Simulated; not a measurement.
# Gd2Cs2Cd2Se6, LDA: a self-consistent calculation at fixed positions

Program: an electronic-structure code (development build), plane waves with its own PAW datasets. The cell is strained, with displaced atoms. It was generated, and needn't be a real material.

## Input

Lengths are in Å, energies in eV and positions fractional. Keys for the starting density, mixing and convergence are left out.

```yaml
crystal:
  lattice:
    - [4.306907, -0.006741, -0.008656]
    - [2.165926, -7.953689, 0.00785]
    - [0.022569, 0.017161, -11.092337]
  atoms:
    - { symbol: Gd, position: [0.005765, 0.0291, 0.01671], spin: 7.0 }
    - { symbol: Gd, position: [0.059403, 0.999849, 0.516919], spin: -7.0 }
    - { symbol: Cs, position: [0.734949, 0.518323, 0.768701] }
    - { symbol: Cs, position: [0.268527, 0.4681, 0.234081] }
    - { symbol: Cd, position: [0.440209, 0.10878, 0.738912] }
    - { symbol: Cd, position: [0.434528, 0.907371, 0.246628] }
    - { symbol: Se, position: [0.326216, 0.230648, 0.952698] }
    - { symbol: Se, position: [0.607506, 0.761175, 0.453504] }
    - { symbol: Se, position: [0.659339, 0.777816, 0.086374] }
    - { symbol: Se, position: [0.332535, 0.238855, 0.564264] }
    - { symbol: Se, position: [0.142825, 0.84816, 0.767605] }
    - { symbol: Se, position: [0.943907, 0.124249, 0.273782] }
kpoints:
  mp_grid: { grid: [4, 3, 2], shift: [0.5, 0.5, 0.0] }
magnetization:
  spin_polarized: true
scf:
  occupations: { method: fermi_dirac }
hamiltonian:
  pseudopotentials: { kind: paw }
  xc: lda
basis:
  ecutwfc: 420
```

## Result

- Free energy: -77811.9281 eV per cell, -6484.3273 eV per atom (its zero depends on the PAW datasets)
- Energy extrapolated to zero smearing: -77811.9252 eV per cell
- Valence electrons: 190
- k-points at the start of the run: 12
- Spin: collinear
- Total spin moment of the cell: about 0.0 μB

Electrons near each atom are the smooth valence density's integral over a sphere (radii in Å: Gd 1.40, Cs 1.40, Cd 1.40, Se 1.40). The spheres may overlap, only waves up to 11 Å⁻¹ are summed, and the values aren't ionic charges. The spin moments are the program's own, from other spheres that don't overlap.

| Atom | Electrons | Spin moment, μB |
|---|---|---|
| Gd 1 | 15.74 | 6.80 |
| Gd 2 | 15.77 | -6.83 |
| Cs 3 | 6.69 | 0.00 |
| Cs 4 | 6.67 | 0.00 |
| Cd 5 | 19.03 | 0.00 |
| Cd 6 | 19.24 | 0.00 |
| Se 7 | 15.19 | 0.00 |
| Se 8 | 15.03 | 0.00 |
| Se 9 | 15.33 | 0.00 |
| Se 10 | 15.35 | 0.00 |
| Se 11 | 14.97 | 0.00 |
| Se 12 | 15.16 | 0.00 |

Long-wave Fourier components of the smooth valence density, as its integral over the cell times exp(-iG·r), in electrons:

| h k l | d, Å | Re | Im |
|---|---|---|---|
| 0 0 1 | 11.092 | -0.81 | -1.81 |
| 0 1 0 | 7.950 | 73.6 | -3.38 |
| 0 1 -1 | 6.471 | -19.5 | 2.59 |
| 0 1 1 | 6.452 | 17.4 | -4.82 |
| 0 0 2 | 5.546 | -5.38 | -8.89 |
| 0 1 -2 | 4.555 | -3.06 | -0.24 |
| 0 1 2 | 4.542 | -2.02 | -10.3 |
| 1 1 0 | 4.160 | -19.5 | -25.2 |
| 1 0 0 | 4.154 | -14.7 | -26.9 |
| 0 2 0 | 3.975 | -11.0 | -4.10 |
| 1 1 1 | 3.899 | -24.6 | 1.62 |
| 1 0 1 | 3.896 | 24.8 | 1.75 |
| 1 1 -1 | 3.891 | 21.3 | 10.2 |
| 1 0 -1 | 3.884 | -16.1 | 5.48 |

This state isn't known to be the ground state.
